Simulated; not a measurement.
# Fe2In4S8, r2SCAN: a self-consistent calculation at fixed positions

Program: an electronic-structure code (development build), plane waves with its own PAW datasets. The cell matches entry 9012326 of the Crystallography Open Database, at 1.023 times its volume per atom.

## Input

Lengths are in Å, energies in eV and positions fractional. Keys for the starting density, mixing and convergence are left out.

```yaml
crystal:
  lattice:
    - [0.0, 5.339846, 5.339846]
    - [5.339846, 0.0, 5.339846]
    - [5.339846, 5.339846, 0.0]
  atoms:
    - { symbol: Fe, position: [0.0, 0.0, 0.0] }
    - { symbol: Fe, position: [0.25, 0.25, 0.25] }
    - { symbol: In, position: [0.625, 0.625, 0.625] }
    - { symbol: In, position: [0.125, 0.625, 0.625] }
    - { symbol: In, position: [0.625, 0.625, 0.125] }
    - { symbol: In, position: [0.625, 0.125, 0.625] }
    - { symbol: S, position: [0.384, 0.384, 0.384] }
    - { symbol: S, position: [0.402, 0.866, 0.866] }
    - { symbol: S, position: [0.384, 0.384, 0.848] }
    - { symbol: S, position: [0.866, 0.402, 0.866] }
    - { symbol: S, position: [0.848, 0.384, 0.384] }
    - { symbol: S, position: [0.866, 0.866, 0.866] }
    - { symbol: S, position: [0.384, 0.848, 0.384] }
    - { symbol: S, position: [0.866, 0.866, 0.402] }
kpoints:
  mp_grid: { grid: [3, 3, 3], shift: [0.0, 0.0, 0.0] }
magnetization:
  spin_polarized: false
scf:
  occupations: { method: fermi_dirac }
  lower_state_search: "off"
hamiltonian:
  pseudopotentials: { kind: paw }
  xc: r2scan
total_charge: -1
basis:
  ecutwfc: 500
```

## Result

- Free energy: -38661.3492 eV per cell, -2761.5249 eV per atom (its zero depends on the PAW datasets)
- Energy extrapolated to zero smearing: -38661.0717 eV per cell
- Valence electrons: 133
- k-points at the start of the run: 4
- Spin: not polarised

Electrons near each atom are the smooth valence density's integral over a sphere (radii in Å: Fe 1.40, In 1.40, S 1.32). The spheres may overlap, only waves up to 11 Å⁻¹ are summed, and the values aren't ionic charges.

| Atom | Electrons |
|---|---|
| Fe 1 | 15.23 |
| Fe 2 | 15.23 |
| In 3 | 11.52 |
| In 4 | 11.52 |
| In 5 | 11.52 |
| In 6 | 11.52 |
| S 7 | 5.43 |
| S 8 | 5.43 |
| S 9 | 5.43 |
| S 10 | 5.43 |
| S 11 | 5.43 |
| S 12 | 5.43 |
| S 13 | 5.43 |
| S 14 | 5.43 |

Long-wave Fourier components of the smooth valence density, as its integral over the cell times exp(-iG·r), in electrons:

| h k l | d, Å | Re | Im |
|---|---|---|---|
| 0 1 0 | 6.166 | -3.46 | 3.46 |
| 1 0 0 | 6.166 | -3.46 | 3.46 |
| 1 1 1 | 6.166 | -3.46 | -3.46 |
| 0 0 1 | 6.166 | -3.46 | 3.46 |
| 1 1 2 | 3.776 | 25.7 | 0.00 |
| 1 2 1 | 3.776 | 25.7 | 0.00 |
| 1 -1 0 | 3.776 | 25.7 | 0.00 |
| 2 1 1 | 3.776 | 25.7 | 0.00 |
| 0 1 -1 | 3.776 | 25.7 | 0.00 |
| 1 0 -1 | 3.776 | 25.7 | 0.00 |
| 0 2 1 | 3.220 | 22.6 | 22.6 |
| 2 0 1 | 3.220 | 22.6 | 22.6 |
| 1 2 2 | 3.220 | 22.6 | -22.6 |
| 2 1 2 | 3.220 | 22.6 | -22.6 |

This state isn't known to be the ground state.
